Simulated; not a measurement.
# Sb4K2, HSE06: a self-consistent calculation at fixed positions

Program: an electronic-structure code (development build), plane waves with its own PAW datasets. The cell is a known structure type with other elements put in, then strained and with its atoms displaced. It was generated, and needn't be a real material.

## Input

Lengths are in Å, energies in eV and positions fractional. Keys for the starting density, mixing and convergence are left out.

```yaml
crystal:
  lattice:
    - [-0.005558, 3.955376, 0.000833]
    - [5.565628, -1.985523, 0.007925]
    - [-1.040487, 1.977478, -7.826149]
  atoms:
    - { symbol: Sb, position: [0.16395, 0.259798, 0.967635] }
    - { symbol: Sb, position: [0.868175, 0.714547, 0.042236] }
    - { symbol: K, position: [0.826781, 0.322192, 0.707721] }
    - { symbol: K, position: [0.184917, 0.645475, 0.296575] }
    - { symbol: Sb, position: [0.603627, 0.784716, 0.583258] }
    - { symbol: Sb, position: [0.365299, 0.17005, 0.405326] }
kpoints:
  mp_grid: { grid: [3, 2, 1], shift: [0, 0, 0] }
magnetization:
  spin_polarized: false
scf:
  occupations: { method: fermi_dirac }
hamiltonian:
  pseudopotentials: { kind: paw }
  xc: hse06
basis:
  ecutwfc: 420
```

## Result

The hybrid ran on the mesh above. Its free energy and density were then corrected to a 5×3×3 mesh, by adding the change that a PBE run showed between the two meshes.

- Free energy: -29027.5583 eV per cell, -4837.9264 eV per atom (its zero depends on the PAW datasets)
- Valence electrons: 78
- k-points at the start of the run: 4
- Spin: not polarised

Electrons near each atom are the smooth valence density's integral over a sphere (radii in Å: Sb 1.40, K 1.40). The spheres may overlap, only waves up to 11 Å⁻¹ are summed, and the values aren't ionic charges.

| Atom | Electrons |
|---|---|
| Sb 1 | 13.02 |
| Sb 2 | 13.02 |
| K 3 | 8.08 |
| K 4 | 8.13 |
| Sb 5 | 12.97 |
| Sb 6 | 12.95 |

Long-wave Fourier components of the smooth valence density, as its integral over the cell times exp(-iG·r), in electrons:

| h k l | d, Å | Re | Im |
|---|---|---|---|
| 0 0 1 | 7.825 | -1.00 | -1.60 |
| 0 1 0 | 5.513 | -2.42 | 0.21 |
| 0 1 -1 | 4.819 | -13.3 | -1.56 |
| 0 1 1 | 4.249 | -3.13 | -1.96 |
| 0 0 2 | 3.913 | 17.8 | -0.22 |
| 1 -1 1 | 3.662 | -1.66 | -2.81 |
| 1 0 0 | 3.656 | 2.36 | -2.89 |
| 1 -1 0 | 3.589 | 10.4 | -1.33 |
| 1 0 1 | 3.583 | 9.26 | -0.77 |
| 0 1 -2 | 3.412 | -14.5 | -1.26 |
| 1 -1 2 | 3.098 | 31.5 | -2.18 |
| 1 0 -1 | 3.096 | 32.5 | 0.42 |
| 0 1 2 | 3.008 | 22.7 | 3.82 |
| 1 -1 -1 | 2.970 | 19.3 | -2.70 |

This state isn't known to be the ground state.
